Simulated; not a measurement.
# C3NOGeH5, PBE: a self-consistent calculation at fixed positions

Program: an electronic-structure code (development build), plane waves with its own PAW datasets. The system is an isolated atom, molecule or cluster in a periodic box.

## Input

Lengths are in Å, energies in eV and positions fractional. Keys for the starting density, mixing and convergence are left out.

```yaml
crystal:
  lattice:
    - [11.646676, 0.0, 0.0]
    - [0.0, 14.303632, 0.0]
    - [0.0, 0.0, 11.358108]
  atoms:
    - { symbol: C, position: [0.549323945, 0.361042854, 0.489610615] }
    - { symbol: C, position: [0.455549067, 0.418484786, 0.539624311] }
    - { symbol: "N", position: [0.476558433, 0.49744315, 0.609284282] }
    - { symbol: C, position: [0.532294663, 0.564655948, 0.52767529] }
    - { symbol: O, position: [0.356574947, 0.389993459, 0.530976983] }
    - { symbol: Ge, position: [0.590618947, 0.638799929, 0.448351543] }
    - { symbol: H, position: [0.542368101, 0.290339737, 0.521147039] }
    - { symbol: H, position: [0.545152812, 0.359778141, 0.387330416] }
    - { symbol: H, position: [0.63356339, 0.392585925, 0.512628717] }
    - { symbol: H, position: [0.401623857, 0.526583812, 0.6343658] }
    - { symbol: H, position: [0.643425053, 0.709660263, 0.3656342] }
kpoints:
  mp_grid: { grid: [1, 1, 1], shift: [0.0, 0.0, 0.0] }
magnetization:
  spin_polarized: false
scf:
  occupations: { method: fermi_dirac, width: 0.0803 }
  lower_state_search: "off"
hamiltonian:
  pseudopotentials: { kind: paw }
  xc: pbe
basis:
  ecutwfc: 420
```

## Result

- Free energy: -6072.5428 eV per cell, -552.0493 eV per atom (its zero depends on the PAW datasets)
- Energy extrapolated to zero smearing: -6072.5428 eV per cell
- Valence electrons: 42
- k-points at the start of the run: 1
- Spin: not polarised

Electrons near each atom are the smooth valence density's integral over a sphere (radii in Å: C 1.06, N 1.02, O 0.95, Ge 1.40, H 0.66). The spheres may overlap, only waves up to 11 Å⁻¹ are summed, and the values aren't ionic charges.

| Atom | Electrons |
|---|---|
| C 1 | 4.63 |
| C 2 | 5.34 |
| N 3 | 5.48 |
| C 4 | 4.26 |
| O 5 | 5.94 |
| Ge 6 | 13.83 |
| H 7 | 0.88 |
| H 8 | 0.78 |
| H 9 | 0.85 |
| H 10 | 0.97 |
| H 11 | 0.63 |

Long-wave Fourier components of the smooth valence density, as its integral over the cell times exp(-iG·r), in electrons:

| h k l | d, Å | Re | Im |
|---|---|---|---|
| 0 1 0 | 14.304 | -30.7 | 1.92 |
| 1 0 0 | 11.647 | -34.8 | 4.12 |
| 0 0 1 | 11.358 | -37.7 | 0.94 |
| 1 1 0 | 9.031 | 17.6 | -3.19 |
| 1 -1 0 | 9.031 | 33.9 | 0.52 |
| 0 1 1 | 8.895 | 31.6 | -3.95 |
| 0 1 -1 | 8.895 | 23.2 | 1.32 |
| 1 0 1 | 8.132 | 35.8 | -4.88 |
| 1 0 -1 | 8.132 | 26.5 | -2.56 |
| 0 2 0 | 7.152 | 6.57 | -1.38 |
| 1 1 1 | 7.069 | -21.6 | 6.56 |
| 1 1 -1 | 7.069 | -9.20 | -1.07 |
| 1 -1 1 | 7.069 | -30.3 | 1.08 |
| 1 -1 -1 | 7.069 | -30.2 | -1.31 |

This state isn't known to be the ground state.
